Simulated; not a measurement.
# Ta4Sn7, r2SCAN: a self-consistent calculation at fixed positions

Program: an electronic-structure code (development build), plane waves with its own PAW datasets. The cell is a crystal's, with a point defect. It was generated, and needn't be a real material.

## Input

Lengths are in Å, energies in eV and positions fractional. Keys for the starting density, mixing and convergence are left out.

```yaml
crystal:
  lattice:
    - [0.107377, 5.416171, -0.137357]
    - [0.004836, -2.942103, 9.425398]
    - [5.082396, 2.801582, -0.038768]
  atoms:
    - { symbol: Ta, position: [0.104237, 0.240479, 0.98297] }
    - { symbol: Ta, position: [0.898375, 0.759404, 0.998586] }
    - { symbol: Ta, position: [0.13715, 0.234434, 0.521741] }
    - { symbol: Ta, position: [0.388139, 0.749486, 0.521222] }
    - { symbol: Sn, position: [0.853975, 0.014997, 0.292843] }
    - { symbol: Sn, position: [0.180674, 0.006301, 0.670458] }
    - { symbol: Sn, position: [0.44175, 0.508374, 0.193086] }
    - { symbol: Sn, position: [0.056747, 0.505626, 0.85087] }
    - { symbol: Sn, position: [0.465437, 0.849034, 0.968843] }
    - { symbol: Sn, position: [0.565712, 0.148359, 0.029161] }
    - { symbol: Sn, position: [0.731626, 0.345996, 0.417598] }
kpoints:
  mp_grid: { grid: [4, 2, 4], shift: [0.0, 0.5, 0.0] }
magnetization:
  spin_polarized: false
scf:
  occupations: { method: fermi_dirac }
  lower_state_search: "off"
hamiltonian:
  pseudopotentials: { kind: paw }
  xc: r2scan
basis:
  ecutwfc: 500
```

## Result

- Free energy: -82042.3049 eV per cell, -7458.3914 eV per atom (its zero depends on the PAW datasets)
- Energy extrapolated to zero smearing: -82042.1931 eV per cell
- Valence electrons: 150
- k-points at the start of the run: 16
- Spin: not polarised

Electrons near each atom are the smooth valence density's integral over a sphere (radii in Å: Ta 1.40, Sn 1.40). The spheres may overlap, only waves up to 11 Å⁻¹ are summed, and the values aren't ionic charges.

| Atom | Electrons |
|---|---|
| Ta 1 | 11.53 |
| Ta 2 | 11.30 |
| Ta 3 | 11.40 |
| Ta 4 | 11.18 |
| Sn 5 | 12.52 |
| Sn 6 | 12.49 |
| Sn 7 | 12.39 |
| Sn 8 | 12.37 |
| Sn 9 | 12.42 |
| Sn 10 | 12.49 |
| Sn 11 | 12.36 |

Long-wave Fourier components of the smooth valence density, as its integral over the cell times exp(-iG·r), in electrons:

| h k l | d, Å | Re | Im |
|---|---|---|---|
| 0 1 0 | 9.347 | 10.6 | -11.2 |
| 0 0 1 | 5.026 | 14.7 | -3.97 |
| 1 -1 1 | 4.732 | 4.41 | -12.7 |
| 0 2 0 | 4.674 | -5.54 | 3.29 |
| 1 0 1 | 4.644 | 21.0 | 21.2 |
| 1 -1 0 | 4.601 | -1.11 | 14.8 |
| 1 0 0 | 4.493 | 3.64 | -9.52 |
| 0 1 1 | 4.452 | -7.13 | 12.3 |
| 0 1 -1 | 4.401 | 6.85 | 4.84 |
| 1 -2 1 | 3.897 | -17.1 | -0.90 |
| 1 -2 0 | 3.840 | 9.32 | 3.55 |
| 1 1 1 | 3.753 | -9.51 | -1.86 |
| 1 1 0 | 3.658 | 3.62 | -11.1 |
| 0 2 1 | 3.446 | -1.15 | -9.15 |

This state isn't known to be the ground state.
